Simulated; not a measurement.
# ErMn4La8, r2SCAN: a self-consistent calculation at fixed positions

Program: an electronic-structure code (development build), plane waves with its own PAW datasets. The cell is a known structure type with other elements put in, at an estimated volume. It was generated, and needn't be a real material.

## Input

Lengths are in Å, energies in eV and positions fractional. Keys for the starting density, mixing and convergence are left out.

```yaml
crystal:
  lattice:
    - [0.0, 0.0, 6.1985]
    - [5.370629, -5.370629, 3.09925]
    - [5.370629, 5.370629, -3.09925]
  atoms:
    - { symbol: Er, position: [0.0, 0.0, 0.0] }
    - { symbol: Mn, position: [0.5, 0.0, 0.5] }
    - { symbol: Mn, position: [0.5, 0.5, 0.0] }
    - { symbol: Mn, position: [0.0, 0.0, 0.5] }
    - { symbol: Mn, position: [0.0, 0.5, 0.0] }
    - { symbol: La, position: [0.5, 0.781, 0.781] }
    - { symbol: La, position: [0.281, 0.219, 0.781] }
    - { symbol: La, position: [0.5, 0.219, 0.219] }
    - { symbol: La, position: [0.719, 0.781, 0.219] }
    - { symbol: La, position: [0.0, 0.3378, 0.3378] }
    - { symbol: La, position: [0.3378, 0.6622, 0.3378] }
    - { symbol: La, position: [0.0, 0.6622, 0.6622] }
    - { symbol: La, position: [0.6622, 0.3378, 0.6622] }
kpoints:
  mp_grid: { grid: [4, 3, 3], shift: [0.5, 0.0, 0.0] }
magnetization:
  spin_polarized: false
scf:
  occupations: { method: fermi_dirac, width: 0.0354 }
  lower_state_search: standard
hamiltonian:
  pseudopotentials: { kind: paw }
  xc: r2scan
basis:
  ecutwfc: 500
```

## Result

- Free energy: -77820.2313 eV per cell, -5986.1716 eV per atom (its zero depends on the PAW datasets)
- Energy extrapolated to zero smearing: -77820.1229 eV per cell
- Valence electrons: 170
- k-points at the start of the run: 12
- Spin: not polarised

Electrons near each atom are the smooth valence density's integral over a sphere (radii in Å: Er 1.40, Mn 1.40, La 1.40). The spheres may overlap, only waves up to 11 Å⁻¹ are summed, and the values aren't ionic charges.

| Atom | Electrons |
|---|---|
| Er 1 | 19.88 |
| Mn 2 | 14.23 |
| Mn 3 | 14.23 |
| Mn 4 | 14.23 |
| Mn 5 | 14.23 |
| La 6 | 8.39 |
| La 7 | 8.39 |
| La 8 | 8.39 |
| La 9 | 8.39 |
| La 10 | 8.33 |
| La 11 | 8.33 |
| La 12 | 8.33 |
| La 13 | 8.33 |

Long-wave Fourier components of the smooth valence density, as its integral over the cell times exp(-iG·r), in electrons:

| h k l | d, Å | Re | Im |
|---|---|---|---|
| 0 0 1 | 7.595 | 8.12 | 0.00 |
| 0 1 0 | 7.595 | 8.12 | 0.00 |
| 0 1 -1 | 5.371 | -24.8 | 0.00 |
| 0 1 1 | 5.371 | -24.8 | 0.00 |
| 1 0 0 | 5.369 | 7.69 | 0.00 |
| 1 0 -1 | 5.369 | 7.70 | 0.00 |
| 1 1 0 | 5.369 | 7.70 | 0.00 |
| 1 1 -1 | 5.369 | 7.70 | 0.00 |
| 0 0 2 | 3.798 | 33.1 | 0.00 |
| 0 2 0 | 3.798 | 33.1 | 0.00 |
| 1 0 1 | 3.797 | 13.8 | 0.00 |
| 1 1 1 | 3.797 | 13.8 | 0.00 |
| 1 1 -2 | 3.797 | 13.8 | 0.00 |
| 1 2 -1 | 3.797 | 13.8 | 0.00 |

This state isn't known to be the ground state.
